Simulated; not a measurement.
# SeNd, PBE with spin-orbit coupling: a self-consistent calculation at fixed positions

Program: an electronic-structure code (development build), plane waves with its own PAW datasets. The cell is a known structure type with other elements put in, at an estimated volume. It was generated, and needn't be a real material.

## Input

Lengths are in Å, energies in eV and positions fractional. Keys for the starting density, mixing and convergence are left out.

```yaml
crystal:
  lattice:
    - [0.0, 2.936102, 2.936102]
    - [2.936102, 0.0, 2.936102]
    - [2.936102, 2.936102, 0.0]
  atoms:
    - { symbol: Se, position: [0.5, 0.5, 0.5] }
    - { symbol: Nd, position: [0.0, 0.0, 0.0], spin: 3, spin_axis: [0.0, 0.70711, 0.70711] }
kpoints:
  mp_grid: { grid: [5, 5, 5], shift: [0.0, 0.0, 0.0] }
magnetization:
  noncollinear: true
  spin_orbit: true
scf:
  occupations: { method: cold, width: 0.2998 }
hamiltonian:
  pseudopotentials: { kind: paw_fr }
  xc: pbe
basis:
  ecutwfc: 420
```

## Result

- Free energy: -12811.2845 eV per cell, -6405.6422 eV per atom (its zero depends on the PAW datasets)
- Energy extrapolated to zero smearing: -12811.3025 eV per cell
- Valence electrons: 30
- k-points at the start of the run: 27
- Spin: spinor wavefunctions
- Total spin moment of the cell: about (0.0, 2.5, 2.5) μB

Electrons near each atom are the smooth valence density's integral over a sphere (radii in Å: Se 1.40, Nd 1.40). The spheres may overlap, only waves up to 11 Å⁻¹ are summed, and the values aren't ionic charges. The spin moments are the program's own, under a smooth weight round each atom that overlaps its neighbours', so an atom can show some of a neighbour's spin and they needn't add up to the total.

| Atom | Electrons | Spin moment (x, y, z), μB |
|---|---|---|
| Se 1 | 15.23 | 0.00, -0.01, -0.01 |
| Nd 2 | 11.65 | 0.00, 2.16, 2.16 |

Long-wave Fourier components of the smooth valence density, as its integral over the cell times exp(-iG·r), in electrons:

| h k l | d, Å | Re | Im |
|---|---|---|---|
| 0 1 0 | 3.390 | -4.17 | 0.00 |
| 1 0 0 | 3.390 | -4.17 | 0.00 |
| 1 1 1 | 3.390 | -4.17 | 0.00 |
| 0 0 1 | 3.390 | -4.17 | 0.00 |
| 0 1 1 | 2.936 | 17.2 | 0.00 |
| 1 0 1 | 2.936 | 17.2 | 0.00 |
| 1 1 0 | 2.936 | 17.2 | 0.00 |
| 1 2 1 | 2.076 | 11.6 | 0.00 |
| 2 1 1 | 2.076 | 11.6 | 0.00 |
| 0 1 -1 | 2.076 | 11.6 | 0.00 |
| 1 0 -1 | 2.076 | 11.6 | 0.00 |
| 1 1 2 | 2.076 | 11.6 | 0.00 |
| 1 -1 0 | 2.076 | 11.6 | 0.00 |
| 1 2 2 | 1.770 | -4.51 | 0.00 |

A later search on this cell and these settings reached a state 3.9 meV per atom lower, so the state above isn't the ground state. An open f shell has many self-consistent states, and a run often ends in a higher one.
